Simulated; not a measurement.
# Rh3LaB2, a composed functional: a self-consistent calculation at fixed positions

Program: an electronic-structure code (development build), plane waves with its own PAW datasets. The cell is a slab in vacuum. It was generated, and needn't be a real material.

## Input

Lengths are in Å, energies in eV and positions fractional. Keys for the starting density, mixing and convergence are left out.

```yaml
crystal:
  lattice:
    - [3.230566, 0.0, 0.0]
    - [-0.170158, 5.605061, 0.0]
    - [0.0, 0.0, 20.24490751]
  atoms:
    - { symbol: Rh, position: [0.555245, 0.094434, 0.58005425] }
    - { symbol: Rh, position: [0.518753, 0.351406, 0.45959191] }
    - { symbol: Rh, position: [0.511503, 0.840448, 0.46434796] }
    - { symbol: La, position: [0.029227, 0.587521, 0.58014133] }
    - { symbol: B, position: [0.033004, 0.083259, 0.50196994] }
    - { symbol: B, position: [0.99952, 0.583792, 0.41985867] }
kpoints:
  mp_grid: { grid: [6, 3, 1], shift: [0.5, 0.0, 0.0] }
magnetization:
  spin_polarized: false
scf:
  occupations: { method: fermi_dirac }
  lower_state_search: "off"
hamiltonian:
  pseudopotentials: { kind: paw }
  xc: { exchange: { slater: 0.52, pbe: 0.48 }, correlation: lyp }
efield:
  axis: 3
  dipole_correction: true
basis:
  ecutwfc: 420
```

## Result

- Free energy: -25347.6471 eV per cell, -4224.6079 eV per atom (its zero depends on the PAW datasets)
- Energy extrapolated to zero smearing: -25347.5641 eV per cell
- Valence electrons: 68
- k-points at the start of the run: 9
- Spin: not polarised

Electrons near each atom are the smooth valence density's integral over a sphere (radii in Å: Rh 1.40, La 1.40, B 1.15). The spheres may overlap, only waves up to 11 Å⁻¹ are summed, and the values aren't ionic charges.

| Atom | Electrons |
|---|---|
| Rh 1 | 16.19 |
| Rh 2 | 16.28 |
| Rh 3 | 16.29 |
| La 4 | 8.26 |
| B 5 | 2.74 |
| B 6 | 2.46 |

Long-wave Fourier components of the smooth valence density, as its integral over the cell times exp(-iG·r), in electrons:

| h k l | d, Å | Re | Im |
|---|---|---|---|
| 0 0 1 | 20.245 | -62.3 | 3.89 |
| 0 0 2 | 10.123 | 47.1 | -4.84 |
| 0 0 3 | 6.748 | -27.4 | 1.50 |
| 0 1 0 | 5.605 | 4.85 | -3.66 |
| 0 1 1 | 5.402 | -2.03 | 7.35 |
| 0 1 -1 | 5.402 | -6.85 | -1.01 |
| 0 0 4 | 5.061 | 8.60 | 5.40 |
| 0 1 2 | 4.904 | -0.84 | -9.09 |
| 0 1 -2 | 4.904 | 7.44 | 5.37 |
| 0 1 3 | 4.312 | 3.09 | 8.43 |
| 0 1 -3 | 4.312 | -6.42 | -8.39 |
| 0 0 5 | 4.049 | 5.45 | -13.7 |
| 0 1 4 | 3.756 | -4.30 | -5.67 |
| 0 1 -4 | 3.756 | 4.10 | 9.45 |

This state isn't known to be the ground state.
